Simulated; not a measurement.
# Sr3Sb4Li4, r2SCAN: a self-consistent calculation at fixed positions

Program: an electronic-structure code (development build), plane waves with its own PAW datasets. The cell matches entry 7222859 of the Crystallography Open Database, at 0.984 times its volume per atom.

## Input

Lengths are in Å, energies in eV and positions fractional. Keys for the starting density, mixing and convergence are left out.

```yaml
crystal:
  lattice:
    - [0.0, 4.853918, 0.0]
    - [0.0, 0.0, 7.459914]
    - [7.87767, 2.426959, -3.729957]
  atoms:
    - { symbol: Sr, position: [0.5, 0.0, 0.0] }
    - { symbol: Sb, position: [0.0, 0.312, 0.0] }
    - { symbol: Sb, position: [0.0, 0.688, 0.0] }
    - { symbol: Sb, position: [0.288, 0.212, 0.424] }
    - { symbol: Sb, position: [0.712, 0.788, 0.576] }
    - { symbol: Sr, position: [0.369, 0.631, 0.262] }
    - { symbol: Sr, position: [0.631, 0.369, 0.738] }
    - { symbol: Li, position: [0.82, 0.37, 0.36] }
    - { symbol: Li, position: [0.18, 0.01, 0.64] }
    - { symbol: Li, position: [0.82, 0.99, 0.36] }
    - { symbol: Li, position: [0.18, 0.63, 0.64] }
kpoints:
  mp_grid: { grid: [4, 3, 3], shift: [0.0, 0.0, 0.0] }
magnetization:
  spin_polarized: false
scf:
  occupations: { method: fermi_dirac, width: 0.0171 }
  lower_state_search: "off"
hamiltonian:
  pseudopotentials: { kind: paw }
  xc: r2scan
basis:
  ecutwfc: 500
```

## Result

- Free energy: -37493.7530 eV per cell, -3408.5230 eV per atom (its zero depends on the PAW datasets)
- Energy extrapolated to zero smearing: -37493.7530 eV per cell
- Valence electrons: 102
- k-points at the start of the run: 14
- Spin: not polarised

Electrons near each atom are the smooth valence density's integral over a sphere (radii in Å: Sr 1.40, Sb 1.40, Li 1.40). The spheres may overlap, only waves up to 11 Å⁻¹ are summed, and the values aren't ionic charges.

| Atom | Electrons |
|---|---|
| Sr 1 | 8.01 |
| Sb 2 | 13.23 |
| Sb 3 | 13.23 |
| Sb 4 | 13.24 |
| Sb 5 | 13.24 |
| Sr 6 | 8.00 |
| Sr 7 | 8.00 |
| Li 8 | 2.66 |
| Li 9 | 2.66 |
| Li 10 | 2.66 |
| Li 11 | 2.66 |

Long-wave Fourier components of the smooth valence density, as its integral over the cell times exp(-iG·r), in electrons:

| h k l | d, Å | Re | Im |
|---|---|---|---|
| 0 0 1 | 7.878 | 3.35 | 0.00 |
| 0 1 0 | 6.742 | -5.11 | 0.00 |
| 0 1 -1 | 6.742 | -5.11 | 0.00 |
| 1 0 0 | 4.639 | 5.81 | 0.00 |
| 1 0 1 | 4.639 | 5.81 | 0.00 |
| 0 1 1 | 4.294 | -10.4 | 0.00 |
| 0 1 -2 | 4.294 | -10.4 | 0.00 |
| 1 1 0 | 4.069 | -21.4 | 0.00 |
| 1 -1 1 | 4.069 | -21.4 | 0.00 |
| 0 0 2 | 3.939 | 26.7 | 0.00 |
| 0 2 -1 | 3.730 | 17.0 | 0.00 |
| 1 1 1 | 3.615 | 2.20 | 0.00 |
| 1 1 -1 | 3.615 | 2.20 | 0.00 |
| 1 -1 0 | 3.615 | 2.20 | 0.00 |

This state isn't known to be the ground state.
